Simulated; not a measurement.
# TaCa2, r2SCAN: a self-consistent calculation at fixed positions

Program: an electronic-structure code (development build), plane waves with its own PAW datasets. The cell is a known structure type with other elements put in, at an estimated volume, with no exact symmetry. It was generated, and needn't be a real material.

## Input

Lengths are in Å, energies in eV and positions fractional. Keys for the starting density, mixing and convergence are left out.

```yaml
crystal:
  lattice:
    - [-1.71926154, 3.0069315, 0.01896038]
    - [1.72657843, 0.07936449, 12.40866964]
    - [1.85214653, 3.08398656, 0.00165393]
  atoms:
    - { symbol: Ta, position: [0.94161, 0.009129, 0.917138] }
    - { symbol: Ca, position: [0.354762, 0.195118, 0.17833] }
    - { symbol: Ca, position: [0.197419, 0.810921, 0.328497] }
kpoints:
  mp_grid: { grid: [6, 2, 6], shift: [0.5, 0.5, 0.5] }
magnetization:
  spin_polarized: false
scf:
  occupations: { method: fermi_dirac, width: 0.0805 }
  lower_state_search: "off"
hamiltonian:
  pseudopotentials: { kind: paw }
  xc: r2scan
basis:
  ecutwfc: 500
```

## Result

- Free energy: -13584.4438 eV per cell, -4528.1479 eV per atom (its zero depends on the PAW datasets)
- Energy extrapolated to zero smearing: -13584.3924 eV per cell
- Valence electrons: 33
- k-points at the start of the run: 36
- Spin: not polarised

Electrons near each atom are the smooth valence density's integral over a sphere (radii in Å: Ta 1.40, Ca 1.40). The spheres may overlap, only waves up to 11 Å⁻¹ are summed, and the values aren't ionic charges.

| Atom | Electrons |
|---|---|
| Ta 1 | 10.82 |
| Ca 2 | 8.54 |
| Ca 3 | 8.48 |

Long-wave Fourier components of the smooth valence density, as its integral over the cell times exp(-iG·r), in electrons:

| h k l | d, Å | Re | Im |
|---|---|---|---|
| 0 1 0 | 12.417 | 19.3 | -0.84 |
| 0 2 0 | 6.208 | -1.45 | -0.83 |
| 0 3 0 | 4.139 | -3.98 | -0.78 |
| 0 0 1 | 3.116 | 5.64 | -6.87 |
| 0 1 1 | 3.112 | 5.67 | -5.52 |
| 0 4 0 | 3.104 | 7.65 | -1.57 |
| 1 0 1 | 3.043 | -6.94 | 7.17 |
| 1 0 0 | 3.004 | 4.41 | -7.40 |
| 1 -1 0 | 2.995 | 4.64 | -5.71 |
| 1 1 1 | 2.961 | 0.62 | 5.40 |
| 1 -1 1 | 2.951 | -0.45 | 5.75 |
| 0 1 -1 | 2.940 | 5.21 | -4.56 |
| 0 2 1 | 2.930 | 5.92 | 6.36 |
| 1 1 0 | 2.849 | 5.92 | 3.17 |

This state isn't known to be the ground state.
